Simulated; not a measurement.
# Ce2As2Cd2O2, r2SCAN: a self-consistent calculation at fixed positions

Program: an electronic-structure code (development build), plane waves with its own PAW datasets. The cell is disordered. It was generated, and needn't be a real material.

## Input

Lengths are in Å, energies in eV and positions fractional. Keys for the starting density, mixing and convergence are left out.

```yaml
crystal:
  lattice:
    - [6.168105, -0.526532, 1.740989]
    - [-0.999987, 4.832858, -1.430143]
    - [-4.283467, 0.858169, 4.762278]
  atoms:
    - { symbol: Ce, position: [0.726937, 0.212706, 0.781849] }
    - { symbol: Ce, position: [0.267404, 0.453852, 0.721628] }
    - { symbol: As, position: [0.788833, 0.726575, 0.101728] }
    - { symbol: As, position: [0.463738, 0.232035, 0.237993] }
    - { symbol: Cd, position: [0.594918, 0.74672, 0.400497] }
    - { symbol: Cd, position: [0.081101, 0.858826, 0.892738] }
    - { symbol: O, position: [0.695985, 0.070602, 0.169214] }
    - { symbol: O, position: [0.141253, 0.763865, 0.380995] }
kpoints:
  mp_grid: { grid: [4, 4, 3], shift: [0.5, 0.0, 0.5] }
magnetization:
  spin_polarized: false
scf:
  occupations: { method: fermi_dirac }
  lower_state_search: standard
hamiltonian:
  pseudopotentials: { kind: paw }
  xc: r2scan
basis:
  ecutwfc: 500
```

## Result

- Free energy: -40579.4539 eV per cell, -5072.4317 eV per atom (its zero depends on the PAW datasets)
- Energy extrapolated to zero smearing: -40579.2100 eV per cell
- Valence electrons: 106
- k-points at the start of the run: 24
- Spin: not polarised

Electrons near each atom are the smooth valence density's integral over a sphere (radii in Å: Ce 1.40, As 1.40, Cd 1.40, O 0.95). The spheres may overlap, only waves up to 11 Å⁻¹ are summed, and the values aren't ionic charges.

| Atom | Electrons |
|---|---|
| Ce 1 | 9.32 |
| Ce 2 | 9.28 |
| As 3 | 14.04 |
| As 4 | 14.02 |
| Cd 5 | 18.79 |
| Cd 6 | 18.90 |
| O 7 | 5.55 |
| O 8 | 5.46 |

Long-wave Fourier components of the smooth valence density, as its integral over the cell times exp(-iG·r), in electrons:

| h k l | d, Å | Re | Im |
|---|---|---|---|
| 0 0 1 | 5.737 | 9.88 | -11.6 |
| 1 0 0 | 5.377 | -9.17 | 11.8 |
| 1 0 -1 | 5.326 | 4.40 | -21.6 |
| 0 1 0 | 4.798 | 9.45 | 23.0 |
| 1 -1 0 | 4.450 | 13.1 | -12.2 |
| 1 -1 -1 | 4.081 | 5.90 | -14.0 |
| 0 1 -1 | 3.924 | 3.53 | 2.24 |
| 0 1 1 | 3.477 | 14.6 | -3.09 |
| 1 0 1 | 3.250 | 31.4 | 24.3 |
| 1 0 -2 | 3.216 | -0.36 | -0.43 |
| 1 1 -1 | 3.205 | 6.91 | -7.99 |
| 1 -1 1 | 3.135 | 1.18 | -28.2 |
| 1 1 0 | 3.078 | -0.30 | 17.7 |
| 2 -1 -1 | 3.063 | -10.2 | -15.4 |

This state isn't known to be the ground state.
